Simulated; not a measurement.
# O8KRu4, a composed functional: a self-consistent calculation at fixed positions

Program: an electronic-structure code (development build), plane waves with its own PAW datasets. The cell is disordered. It was generated, and needn't be a real material.

## Input

Lengths are in Å, energies in eV and positions fractional. Keys for the starting density, mixing and convergence are left out.

```yaml
crystal:
  lattice:
    - [5.166412, -0.367659, -0.622985]
    - [-0.267058, 5.273835, -1.189732]
    - [-0.231752, -0.284389, 6.296562]
  atoms:
    - { symbol: O, position: [0.643968, 0.064604, 0.656723] }
    - { symbol: O, position: [0.186425, 0.9404, 0.564395] }
    - { symbol: O, position: [0.871819, 0.332664, 0.426749] }
    - { symbol: O, position: [0.45946, 0.733251, 0.571673] }
    - { symbol: K, position: [0.723075, 0.80092, 0.260143] }
    - { symbol: Ru, position: [0.211273, 0.367283, 0.724765] }
    - { symbol: Ru, position: [0.727804, 0.515338, 0.753722] }
    - { symbol: Ru, position: [0.985829, 0.017927, 0.915152] }
    - { symbol: Ru, position: [0.309921, 0.353606, 0.297725] }
    - { symbol: O, position: [0.028321, 0.467814, 0.037643] }
    - { symbol: O, position: [0.697372, 0.240374, 0.150768] }
    - { symbol: O, position: [0.480406, 0.847487, 0.861899] }
    - { symbol: O, position: [0.022019, 0.649013, 0.565221] }
kpoints:
  mp_grid: { grid: [4, 4, 3], shift: [0.0, 0.5, 0.5] }
magnetization:
  spin_polarized: false
scf:
  occupations: { method: fermi_dirac }
  lower_state_search: "off"
hamiltonian:
  pseudopotentials: { kind: paw }
  xc: { exchange: r2scan, correlation: pbesol }
basis:
  ecutwfc: 500
```

## Result

- Free energy: -29665.5531 eV per cell, -2281.9656 eV per atom (its zero depends on the PAW datasets)
- Energy extrapolated to zero smearing: -29665.3119 eV per cell
- Valence electrons: 121
- k-points at the start of the run: 24
- Spin: not polarised

Electrons near each atom are the smooth valence density's integral over a sphere (radii in Å: O 0.95, K 1.40, Ru 1.40). The spheres may overlap, only waves up to 11 Å⁻¹ are summed, and the values aren't ionic charges.

| Atom | Electrons |
|---|---|
| O 1 | 5.42 |
| O 2 | 5.43 |
| O 3 | 5.45 |
| O 4 | 5.43 |
| K 5 | 7.93 |
| Ru 6 | 14.77 |
| Ru 7 | 14.83 |
| Ru 8 | 14.61 |
| Ru 9 | 14.61 |
| O 10 | 5.51 |
| O 11 | 5.40 |
| O 12 | 5.38 |
| O 13 | 5.49 |

Long-wave Fourier components of the smooth valence density, as its integral over the cell times exp(-iG·r), in electrons:

| h k l | d, Å | Re | Im |
|---|---|---|---|
| 0 0 1 | 5.984 | -5.44 | 21.1 |
| 0 1 0 | 5.175 | -12.8 | -11.0 |
| 1 0 0 | 5.107 | 9.17 | 0.82 |
| 0 1 -1 | 4.603 | 16.5 | -3.13 |
| 1 0 -1 | 4.293 | 8.71 | 2.77 |
| 1 -1 0 | 3.914 | 11.1 | 10.9 |
| 1 0 1 | 3.574 | 7.47 | 12.0 |
| 0 1 1 | 3.464 | 1.09 | -3.21 |
| 1 1 -1 | 3.452 | -9.56 | -3.97 |
| 1 1 0 | 3.408 | -9.11 | -1.74 |
| 1 -1 1 | 3.388 | 7.85 | 1.49 |
| 1 -1 -1 | 3.174 | 2.86 | 4.88 |
| 0 0 2 | 2.992 | -15.4 | -0.15 |
| 0 1 -2 | 2.976 | 14.3 | 6.40 |

This state isn't known to be the ground state.
